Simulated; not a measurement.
# Nd2Si2K2S8, r2SCAN: a self-consistent calculation at fixed positions

Program: an electronic-structure code (development build), plane waves with its own PAW datasets. The cell is a known structure type with other elements put in, then strained and with its atoms displaced. It was generated, and needn't be a real material.

## Input

Lengths are in Å, energies in eV and positions fractional. Keys for the starting density, mixing and convergence are left out.

```yaml
crystal:
  lattice:
    - [6.207527, 0.043401, -0.023356]
    - [0.044455, 6.408312, 0.018622]
    - [-2.563326, 0.005357, 7.890283]
  atoms:
    - { symbol: Nd, position: [0.258072, 0.2258, 0.462518] }
    - { symbol: Nd, position: [0.723819, 0.714799, 0.545558] }
    - { symbol: Si, position: [0.696974, 0.184277, 0.327899] }
    - { symbol: Si, position: [0.277589, 0.682401, 0.677981] }
    - { symbol: K, position: [0.201662, 0.195775, 0.932046] }
    - { symbol: K, position: [0.747645, 0.695524, 0.059105] }
    - { symbol: S, position: [0.479462, 0.955046, 0.692273] }
    - { symbol: S, position: [0.518911, 0.442449, 0.28554] }
    - { symbol: S, position: [0.510741, 0.438231, 0.732742] }
    - { symbol: S, position: [0.455349, 0.956036, 0.282343] }
    - { symbol: S, position: [0.888425, 0.167734, 0.161846] }
    - { symbol: S, position: [0.097211, 0.653253, 0.84252] }
    - { symbol: S, position: [0.080564, 0.669486, 0.432345] }
    - { symbol: S, position: [0.927669, 0.138516, 0.570647] }
kpoints:
  mp_grid: { grid: [3, 3, 3], shift: [0.5, 0.5, 0.5] }
magnetization:
  spin_polarized: false
scf:
  occupations: { method: fermi_dirac }
  lower_state_search: standard
hamiltonian:
  pseudopotentials: { kind: paw }
  xc: r2scan
basis:
  ecutwfc: 500
```

## Result

- Free energy: -26315.2832 eV per cell, -1879.6631 eV per atom (its zero depends on the PAW datasets)
- Energy extrapolated to zero smearing: -26314.8792 eV per cell
- Valence electrons: 102
- k-points at the start of the run: 14
- Spin: not polarised

Electrons near each atom are the smooth valence density's integral over a sphere (radii in Å: Nd 1.40, Si 1.40, K 1.40, S 1.32). The spheres may overlap, only waves up to 11 Å⁻¹ are summed, and the values aren't ionic charges.

| Atom | Electrons |
|---|---|
| Nd 1 | 11.64 |
| Nd 2 | 11.57 |
| Si 3 | 4.69 |
| Si 4 | 4.56 |
| K 5 | 7.85 |
| K 6 | 7.84 |
| S 7 | 5.60 |
| S 8 | 5.69 |
| S 9 | 5.59 |
| S 10 | 5.60 |
| S 11 | 5.50 |
| S 12 | 5.54 |
| S 13 | 5.61 |
| S 14 | 5.62 |

Long-wave Fourier components of the smooth valence density, as its integral over the cell times exp(-iG·r), in electrons:

| h k l | d, Å | Re | Im |
|---|---|---|---|
| 0 0 1 | 7.880 | -20.4 | 0.91 |
| 0 1 0 | 6.408 | -0.06 | -0.82 |
| 1 0 0 | 5.896 | -4.50 | -0.85 |
| 1 0 -1 | 5.642 | -1.95 | 0.22 |
| 0 1 1 | 4.986 | -8.57 | -3.36 |
| 0 1 -1 | 4.957 | 5.85 | 2.91 |
| 1 1 0 | 4.372 | -17.4 | -5.08 |
| 1 -1 0 | 4.307 | 19.2 | -2.03 |
| 1 1 -1 | 4.256 | 5.51 | -0.72 |
| 1 -1 -1 | 4.213 | -3.02 | -1.10 |
| 1 0 1 | 4.141 | 10.1 | 2.17 |
| 0 0 2 | 3.940 | 9.62 | -0.41 |
| 1 0 -2 | 3.885 | -6.03 | -1.55 |
| 1 1 1 | 3.500 | 3.00 | -3.42 |

This state isn't known to be the ground state.
